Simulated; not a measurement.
# Ru3Zr3In3, a composed functional: a self-consistent calculation at fixed positions

Program: an electronic-structure code (development build), plane waves with its own PAW datasets. The cell is a known structure type with other elements put in, then strained and with its atoms displaced. It was generated, and needn't be a real material.

## Input

Lengths are in Å, energies in eV and positions fractional. Keys for the starting density, mixing and convergence are left out.

```yaml
crystal:
  lattice:
    - [3.641573, 5.693442, -0.129058]
    - [-3.633942, 5.689036, 0.02492]
    - [-0.084587, -0.033029, 3.898651]
  atoms:
    - { symbol: Ru, position: [0.243548, 0.760636, 0.997704] }
    - { symbol: Ru, position: [0.759096, 0.992228, 0.997495] }
    - { symbol: Ru, position: [0.979575, 0.244436, 0.01093] }
    - { symbol: Zr, position: [0.560903, 0.411622, 0.50541] }
    - { symbol: Zr, position: [0.419959, 0.994776, 0.509473] }
    - { symbol: Zr, position: [0.019603, 0.573084, 0.488204] }
    - { symbol: In, position: [0.985333, 0.010071, 0.456751] }
    - { symbol: In, position: [0.336986, 0.307343, 0.014887] }
    - { symbol: In, position: [0.649916, 0.655995, 0.982133] }
kpoints:
  mp_grid: { grid: [3, 3, 5], shift: [0.0, 0.0, 0.5] }
magnetization:
  spin_polarized: false
scf:
  occupations: { method: gaussian, width: 0.0102 }
  lower_state_search: "off"
hamiltonian:
  pseudopotentials: { kind: paw }
  xc: { exchange: slater, correlation: none }
basis:
  ecutwfc: 420
```

## Result

- Free energy: -44856.4437 eV per cell, -4984.0493 eV per atom (its zero depends on the PAW datasets)
- Energy extrapolated to zero smearing: -44856.4430 eV per cell
- Valence electrons: 123
- k-points at the start of the run: 23
- Spin: not polarised

Electrons near each atom are the smooth valence density's integral over a sphere (radii in Å: Ru 1.40, Zr 1.40, In 1.40). The spheres may overlap, only waves up to 11 Å⁻¹ are summed, and the values aren't ionic charges.

| Atom | Electrons |
|---|---|
| Ru 1 | 15.17 |
| Ru 2 | 15.31 |
| Ru 3 | 15.32 |
| Zr 4 | 10.11 |
| Zr 5 | 10.08 |
| Zr 6 | 9.97 |
| In 7 | 12.32 |
| In 8 | 12.10 |
| In 9 | 12.05 |

Long-wave Fourier components of the smooth valence density, as its integral over the cell times exp(-iG·r), in electrons:

| h k l | d, Å | Re | Im |
|---|---|---|---|
| 1 0 0 | 6.129 | 6.01 | 0.02 |
| 0 1 0 | 6.125 | 9.06 | -1.74 |
| 1 1 0 | 5.691 | 9.73 | 0.50 |
| 0 0 1 | 3.896 | 21.8 | -2.63 |
| 1 -1 0 | 3.635 | 6.15 | 9.88 |
| 2 1 0 | 3.364 | 8.89 | -4.47 |
| 1 2 0 | 3.362 | 7.20 | 9.58 |
| 1 0 -1 | 3.358 | 0.95 | 5.95 |
| 0 1 1 | 3.327 | -1.08 | -1.16 |
| 0 1 -1 | 3.248 | 3.26 | 2.13 |
| 1 1 -1 | 3.241 | 0.02 | -1.22 |
| 1 0 1 | 3.222 | -1.22 | -2.29 |
| 1 1 1 | 3.188 | 2.12 | -4.54 |
| 2 0 0 | 3.064 | 4.95 | 3.23 |

This state isn't known to be the ground state.
